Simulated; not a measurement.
# Tb2Rh2, PBE: a self-consistent calculation at fixed positions

Program: an electronic-structure code (development build), plane waves with its own PAW datasets. The cell is strained, with displaced atoms. It was generated, and needn't be a real material.

## Input

Lengths are in Å, energies in eV and positions fractional. Keys for the starting density, mixing and convergence are left out.

```yaml
crystal:
  lattice:
    - [3.522402, -0.075088, -3.574905]
    - [-0.047757, 3.462404, 0.027332]
    - [3.494728, -0.020425, 3.547231]
  atoms:
    - { symbol: Tb, position: [0.945668, 0.416291, 0.48516] }
    - { symbol: Tb, position: [0.469732, 0.471057, 0.01383] }
    - { symbol: Rh, position: [0.946913, 0.040455, 0.02684] }
    - { symbol: Rh, position: [0.524235, 0.981719, 0.47829] }
kpoints:
  mp_grid: { grid: [4, 5, 4], shift: [0.5, 0.5, 0.5] }
magnetization:
  spin_polarized: false
scf:
  occupations: { method: fermi_dirac }
  lower_state_search: "off"
hamiltonian:
  pseudopotentials: { kind: paw }
  xc: pbe
basis:
  ecutwfc: 420
```

## Result

- Free energy: -32685.2079 eV per cell, -8171.3020 eV per atom (its zero depends on the PAW datasets)
- Energy extrapolated to zero smearing: -32684.4158 eV per cell
- Valence electrons: 72
- k-points at the start of the run: 40
- Spin: not polarised

Electrons near each atom are the smooth valence density's integral over a sphere (radii in Å: Tb 1.40, Rh 1.40). The spheres may overlap, only waves up to 11 Å⁻¹ are summed, and the values aren't ionic charges.

| Atom | Electrons |
|---|---|
| Tb 1 | 17.08 |
| Tb 2 | 16.95 |
| Rh 3 | 16.19 |
| Rh 4 | 16.22 |

Long-wave Fourier components of the smooth valence density, as its integral over the cell times exp(-iG·r), in electrons:

| h k l | d, Å | Re | Im |
|---|---|---|---|
| 1 0 0 | 5.016 | -1.23 | 9.16 |
| 0 0 1 | 4.979 | -0.07 | -7.16 |
| 1 0 -1 | 3.561 | -2.93 | -4.43 |
| 1 0 1 | 3.507 | -0.68 | -5.04 |
| 0 1 0 | 3.461 | -0.30 | -10.5 |
| 1 -1 0 | 2.890 | -1.22 | 10.7 |
| 0 1 -1 | 2.853 | -0.66 | 1.07 |
| 0 1 1 | 2.830 | -2.63 | -1.34 |
| 1 1 0 | 2.809 | 3.14 | -3.24 |
| 2 0 0 | 2.508 | 32.6 | 12.8 |
| 1 -1 -1 | 2.501 | 34.2 | 0.86 |
| 1 -1 1 | 2.498 | 36.9 | 0.80 |
| 0 0 2 | 2.489 | 36.4 | -0.43 |
| 1 1 -1 | 2.463 | 33.0 | 11.8 |

This state isn't known to be the ground state.
